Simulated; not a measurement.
# Pt2Sb2, a composed functional: a self-consistent calculation at fixed positions

Program: an electronic-structure code (development build), plane waves with its own PAW datasets. The cell matches entry 9008912 of the Crystallography Open Database, at 1.036 times its volume per atom.

## Input

Lengths are in Å, energies in eV and positions fractional. Keys for the starting density, mixing and convergence are left out.

```yaml
crystal:
  lattice:
    - [4.17921735, 0.0, 0.0]
    - [-2.08960868, 3.61930342, 0.0]
    - [0.0, 0.0, 5.53721001]
  atoms:
    - { symbol: Pt, position: [0.0, 0.0, 0.0] }
    - { symbol: Pt, position: [0.0, 0.0, 0.5] }
    - { symbol: Sb, position: [0.33333, 0.66667, 0.25] }
    - { symbol: Sb, position: [0.66666, 0.33333, 0.75] }
kpoints:
  mp_grid: { grid: [5, 5, 3], shift: [0.0, 0.0, 0.5] }
magnetization:
  spin_polarized: false
scf:
  occupations: { method: methfessel_paxton, width: 0.1277 }
  lower_state_search: "off"
hamiltonian:
  pseudopotentials: { kind: paw }
  xc: { exchange: { slater: 0.52, pbe: 0.48 }, correlation: lyp }
basis:
  ecutwfc: 420
```

## Result

- Free energy: -37380.9451 eV per cell, -9345.2363 eV per atom (its zero depends on the PAW datasets)
- Energy extrapolated to zero smearing: -37380.9445 eV per cell
- Valence electrons: 66
- k-points at the start of the run: 10
- Spin: not polarised

Electrons near each atom are the smooth valence density's integral over a sphere (radii in Å: Pt 1.40, Sb 1.40). The spheres may overlap, only waves up to 11 Å⁻¹ are summed, and the values aren't ionic charges.

| Atom | Electrons |
|---|---|
| Pt 1 | 17.12 |
| Pt 2 | 17.12 |
| Sb 3 | 13.15 |
| Sb 4 | 13.15 |

Long-wave Fourier components of the smooth valence density, as its integral over the cell times exp(-iG·r), in electrons:

| h k l | d, Å | Re | Im |
|---|---|---|---|
| 1 -1 0 | 3.619 | 15.1 | 0.00 |
| 1 0 0 | 3.619 | 15.1 | 0.00 |
| 0 1 0 | 3.619 | 15.1 | 0.00 |
| 1 -1 1 | 3.030 | 15.4 | 0.00 |
| 1 -1 -1 | 3.030 | -15.4 | 0.00 |
| 0 1 1 | 3.030 | 15.4 | 0.00 |
| 0 1 -1 | 3.030 | -15.4 | 0.00 |
| 1 0 1 | 3.030 | -15.4 | 0.00 |
| 1 0 -1 | 3.030 | 15.4 | 0.00 |
| 0 0 2 | 2.769 | 3.66 | 0.00 |
| 1 -1 2 | 2.199 | 21.4 | 0.00 |
| 1 -1 -2 | 2.199 | 21.4 | 0.00 |
| 0 1 2 | 2.199 | 21.4 | 0.00 |
| 0 1 -2 | 2.199 | 21.4 | 0.00 |

This state isn't known to be the ground state.
